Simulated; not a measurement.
# In4Li2Te8, r2SCAN: a self-consistent calculation at fixed positions

Program: an electronic-structure code (development build), plane waves with its own PAW datasets. The cell is a known structure type with other elements put in, at an estimated volume. It was generated, and needn't be a real material.

## Input

Lengths are in Å, energies in eV and positions fractional. Keys for the starting density, mixing and convergence are left out.

```yaml
crystal:
  lattice:
    - [3.24529, 5.595476, 0.0]
    - [3.24529, -5.595476, 0.0]
    - [0.0, 0.0, -11.203472]
  atoms:
    - { symbol: In, position: [0.2319, 0.7633, 0.0] }
    - { symbol: In, position: [0.7681, 0.2367, 0.0] }
    - { symbol: In, position: [0.7633, 0.2319, 0.5] }
    - { symbol: In, position: [0.2367, 0.7681, 0.5] }
    - { symbol: Li, position: [0.5, 0.5, 0.75] }
    - { symbol: Li, position: [0.5, 0.5, 0.25] }
    - { symbol: Te, position: [0.6577, 0.7945, 0.0] }
    - { symbol: Te, position: [0.3423, 0.2055, 0.0] }
    - { symbol: Te, position: [0.7945, 0.6577, 0.5] }
    - { symbol: Te, position: [0.2055, 0.3423, 0.5] }
    - { symbol: Te, position: [0.5, 0.0, 0.6836] }
    - { symbol: Te, position: [0.0, 0.5, 0.8164] }
    - { symbol: Te, position: [0.5, 0.0, 0.3164] }
    - { symbol: Te, position: [0.0, 0.5, 0.1836] }
kpoints:
  mp_grid: { grid: [3, 3, 2], shift: [0.0, 0.0, 0.0] }
magnetization:
  spin_polarized: false
scf:
  occupations: { method: cold, width: 0.0431 }
  lower_state_search: "off"
hamiltonian:
  pseudopotentials: { kind: paw }
  xc: r2scan
basis:
  ecutwfc: 500
```

## Result

- Free energy: -78818.9595 eV per cell, -5629.9257 eV per atom (its zero depends on the PAW datasets)
- Energy extrapolated to zero smearing: -78818.9587 eV per cell
- Valence electrons: 186
- k-points at the start of the run: 8
- Spin: not polarised

Electrons near each atom are the smooth valence density's integral over a sphere (radii in Å: In 1.40, Li 1.40, Te 1.40). The spheres may overlap, only waves up to 11 Å⁻¹ are summed, and the values aren't ionic charges.

| Atom | Electrons |
|---|---|
| In 1 | 11.77 |
| In 2 | 11.77 |
| In 3 | 11.77 |
| In 4 | 11.77 |
| Li 5 | 2.28 |
| Li 6 | 2.28 |
| Te 7 | 14.26 |
| Te 8 | 14.26 |
| Te 9 | 14.26 |
| Te 10 | 14.26 |
| Te 11 | 14.24 |
| Te 12 | 14.24 |
| Te 13 | 14.24 |
| Te 14 | 14.24 |

Long-wave Fourier components of the smooth valence density, as its integral over the cell times exp(-iG·r), in electrons:

| h k l | d, Å | Re | Im |
|---|---|---|---|
| 1 0 0 | 5.615 | -7.74 | 0.00 |
| 0 1 0 | 5.615 | -7.74 | 0.00 |
| 0 0 2 | 5.602 | 55.9 | 0.00 |
| 1 -1 0 | 5.596 | -56.0 | 0.00 |
| 0 1 1 | 5.019 | -0.27 | 0.00 |
| 0 1 -1 | 5.019 | -0.27 | 0.00 |
| 1 0 1 | 5.019 | 0.27 | 0.00 |
| 1 0 -1 | 5.019 | 0.27 | 0.00 |
| 1 0 2 | 3.966 | 1.34 | 0.00 |
| 1 0 -2 | 3.966 | 1.34 | 0.00 |
| 0 1 2 | 3.966 | 1.34 | 0.00 |
| 0 1 -2 | 3.966 | 1.34 | 0.00 |
| 1 -1 2 | 3.959 | 20.7 | 0.00 |
| 1 -1 -2 | 3.959 | 20.7 | 0.00 |

This state isn't known to be the ground state.
